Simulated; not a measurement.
# SbO3, PBE: a self-consistent calculation at fixed positions

Program: an electronic-structure code (development build), plane waves with its own PAW datasets. The cell is a known structure type with other elements put in, then strained and with its atoms displaced. It was generated, and needn't be a real material.

## Input

Lengths are in Å, energies in eV and positions fractional. Keys for the starting density, mixing and convergence are left out.

```yaml
crystal:
  lattice:
    - [2.502046, 0.003451, -0.013484]
    - [0.00554, 4.084516, -0.006858]
    - [-0.023373, -0.007406, 4.417949]
  atoms:
    - { symbol: Sb, position: [0.992085, 0.014907, 0.981383] }
    - { symbol: O, position: [0.518916, 0.025343, 0.500422] }
    - { symbol: O, position: [0.98121, 0.503818, 0.651545] }
    - { symbol: O, position: [0.51973, 0.489126, 0.17542] }
kpoints:
  mp_grid: { grid: [7, 5, 4], shift: [0.0, 0.0, 0.5] }
magnetization:
  spin_polarized: false
scf:
  occupations: { method: fermi_dirac }
  lower_state_search: "off"
hamiltonian:
  pseudopotentials: { kind: paw }
  xc: pbe
basis:
  ecutwfc: 420
```

## Result

- Free energy: -8175.1959 eV per cell, -2043.7990 eV per atom (its zero depends on the PAW datasets)
- Energy extrapolated to zero smearing: -8175.1106 eV per cell
- Valence electrons: 33
- k-points at the start of the run: 70
- Spin: not polarised

Electrons near each atom are the smooth valence density's integral over a sphere (radii in Å: Sb 1.40, O 0.95). The spheres may overlap, only waves up to 11 Å⁻¹ are summed, and the values aren't ionic charges.

| Atom | Electrons |
|---|---|
| Sb 1 | 13.04 |
| O 2 | 5.34 |
| O 3 | 5.24 |
| O 4 | 5.34 |

Long-wave Fourier components of the smooth valence density, as its integral over the cell times exp(-iG·r), in electrons:

| h k l | d, Å | Re | Im |
|---|---|---|---|
| 0 0 1 | 4.418 | 5.23 | 0.89 |
| 0 1 0 | 4.085 | 5.57 | -2.02 |
| 0 1 -1 | 3.004 | 5.17 | -1.73 |
| 0 1 1 | 2.994 | 4.66 | 1.07 |
| 1 0 0 | 2.502 | 3.60 | 1.71 |
| 0 0 2 | 2.209 | 6.79 | -4.25 |
| 1 0 -1 | 2.187 | 6.25 | -6.37 |
| 1 0 1 | 2.167 | 6.20 | 6.11 |
| 1 1 0 | 2.136 | 3.20 | 0.12 |
| 1 -1 0 | 2.131 | 2.98 | -0.28 |
| 0 2 0 | 2.042 | 14.8 | -1.80 |
| 0 1 -2 | 1.946 | 10.9 | -7.04 |
| 0 1 2 | 1.940 | 10.9 | 5.29 |
| 1 1 -1 | 1.931 | 10.9 | 3.12 |

This state isn't known to be the ground state.
